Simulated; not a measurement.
# Re2B2Dy, a composed functional: a self-consistent calculation at fixed positions

Program: an electronic-structure code (development build), plane waves with its own PAW datasets. The cell is a known structure type with other elements put in, at an estimated volume. It was generated, and needn't be a real material.

## Input

Lengths are in Å, energies in eV and positions fractional. Keys for the starting density, mixing and convergence are left out.

```yaml
crystal:
  lattice:
    - [0.0, 3.648119, 0.0]
    - [3.648119, 0.0, 0.0]
    - [1.82406, 1.82406, -4.8739]
  atoms:
    - { symbol: Re, position: [0.75, 0.25, 0.5] }
    - { symbol: Re, position: [0.25, 0.75, 0.5] }
    - { symbol: B, position: [0.375, 0.375, 0.25] }
    - { symbol: B, position: [0.625, 0.625, 0.75] }
    - { symbol: Dy, position: [0.0, 0.0, 0.0] }
kpoints:
  mp_grid: { grid: [5, 5, 4], shift: [0.5, 0.5, 0.0] }
magnetization:
  spin_polarized: false
scf:
  occupations: { method: gaussian, width: 0.0601 }
  lower_state_search: "off"
hamiltonian:
  pseudopotentials: { kind: paw }
  xc: { exchange: { slater: 0.8, pbe: 0.2 }, correlation: pbesol }
basis:
  ecutwfc: 420
```

## Result

- Free energy: -31889.6157 eV per cell, -6377.9231 eV per atom (its zero depends on the PAW datasets)
- Energy extrapolated to zero smearing: -31889.5734 eV per cell
- Valence electrons: 56
- k-points at the start of the run: 33
- Spin: not polarised

Electrons near each atom are the smooth valence density's integral over a sphere (radii in Å: Re 1.40, B 1.15, Dy 1.40). The spheres may overlap, only waves up to 11 Å⁻¹ are summed, and the values aren't ionic charges.

| Atom | Electrons |
|---|---|
| Re 1 | 14.35 |
| Re 2 | 14.35 |
| B 3 | 3.11 |
| B 4 | 3.11 |
| Dy 5 | 18.11 |

Long-wave Fourier components of the smooth valence density, as its integral over the cell times exp(-iG·r), in electrons:

| h k l | d, Å | Re | Im |
|---|---|---|---|
| 0 0 1 | 4.874 | -7.14 | 0.00 |
| 0 1 0 | 3.417 | 11.5 | 0.00 |
| 0 1 1 | 3.417 | 11.5 | 0.00 |
| 1 0 0 | 3.417 | 11.5 | 0.00 |
| 1 0 1 | 3.417 | 11.5 | 0.00 |
| 1 1 1 | 2.580 | -0.43 | 0.00 |
| 1 -1 0 | 2.580 | -0.43 | 0.00 |
| 0 0 2 | 2.437 | 21.3 | 0.00 |
| 0 1 2 | 2.426 | 11.9 | 0.00 |
| 0 1 -1 | 2.426 | 11.9 | 0.00 |
| 1 0 2 | 2.426 | 11.9 | 0.00 |
| 1 0 -1 | 2.426 | 11.9 | 0.00 |
| 1 1 0 | 2.280 | 21.3 | 0.00 |
| 1 1 2 | 2.280 | 21.3 | 0.00 |

This state isn't known to be the ground state.
